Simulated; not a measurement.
# PbFeO3, a composed functional: a self-consistent calculation at fixed positions

Program: an electronic-structure code (development build), plane waves with its own PAW datasets. The cell is a known structure type with other elements put in, at an estimated volume. It was generated, and needn't be a real material.

## Input

Lengths are in Å, energies in eV and positions fractional. Keys for the starting density, mixing and convergence are left out.

```yaml
crystal:
  lattice:
    - [3.810139, 0.0, 0.0]
    - [0.0, 3.810139, 0.0]
    - [0.0, 0.0, 4.684459]
  atoms:
    - { symbol: Pb, position: [0.0, 0.0, 0.0] }
    - { symbol: Fe, position: [0.5, 0.5, 0.5668], spin: 4.0 }
    - { symbol: O, position: [0.5, 0.5, 0.2102] }
    - { symbol: O, position: [0.5, 0.0, 0.6889] }
    - { symbol: O, position: [0.0, 0.5, 0.6889] }
kpoints:
  mp_grid: { grid: [3, 3, 2], shift: [0, 0, 0] }
magnetization:
  spin_polarized: true
scf:
  occupations: { method: fermi_dirac }
hamiltonian:
  pseudopotentials: { kind: paw }
  xc:
    exchange: pbe
    correlation: pbe
    exx: [{ coeff: 0.336, omega: 0.717 }, { coeff: 0.036 }]
basis:
  ecutwfc: 420
```

## Result

The hybrid ran on the mesh above. Its free energy and density were then corrected to a 5×5×4 mesh, by adding the change that a PBE run showed between the two meshes.

- Free energy: -18088.2753 eV per cell, -3617.6551 eV per atom (its zero depends on the PAW datasets)
- Valence electrons: 48
- k-points at the start of the run: 6
- Spin: collinear
- Total spin moment of the cell: about 3.9 μB

Electrons near each atom are the smooth valence density's integral over a sphere (radii in Å: Pb 1.40, Fe 1.40, O 0.95). The spheres may overlap, only waves up to 11 Å⁻¹ are summed, and the values aren't ionic charges. The spin moments are the program's own, from other spheres that don't overlap.

| Atom | Electrons | Spin moment, μB |
|---|---|---|
| Pb 1 | 11.85 | -0.01 |
| Fe 2 | 16.46 | 3.26 |
| O 3 | 5.69 | 0.19 |
| O 4 | 5.68 | -0.04 |
| O 5 | 5.68 | -0.04 |

Long-wave Fourier components of the smooth valence density, as the integral over the cell of the density times exp(-iG·r), in electrons:

| h k l | d, Å | Re | Im |
|---|---|---|---|
| 0 0 1 | 4.684 | -4.59 | 10.1 |
| 0 1 0 | 3.810 | -8.35 | 0.00 |
| 1 0 0 | 3.810 | -8.35 | 0.00 |
| 0 1 1 | 2.956 | 16.4 | -0.18 |
| 0 1 -1 | 2.956 | 16.4 | 0.18 |
| 1 0 1 | 2.956 | 16.4 | -0.18 |
| 1 0 -1 | 2.956 | 16.4 | 0.18 |
| 1 1 0 | 2.694 | 12.9 | 0.00 |
| 1 -1 0 | 2.694 | 12.9 | 0.00 |
| 0 0 2 | 2.342 | 3.40 | -14.0 |
| 1 1 1 | 2.336 | 0.50 | -6.50 |
| 1 1 -1 | 2.336 | 0.50 | 6.50 |
| 1 -1 1 | 2.336 | 0.50 | -6.50 |
| 1 -1 -1 | 2.336 | 0.50 | 6.50 |

This state isn't known to be the ground state. The atoms' spin moments are those before the correction to the finer mesh. A hybrid can settle in a wrong state on a partly filled d or f shell, so these values are doubtful.
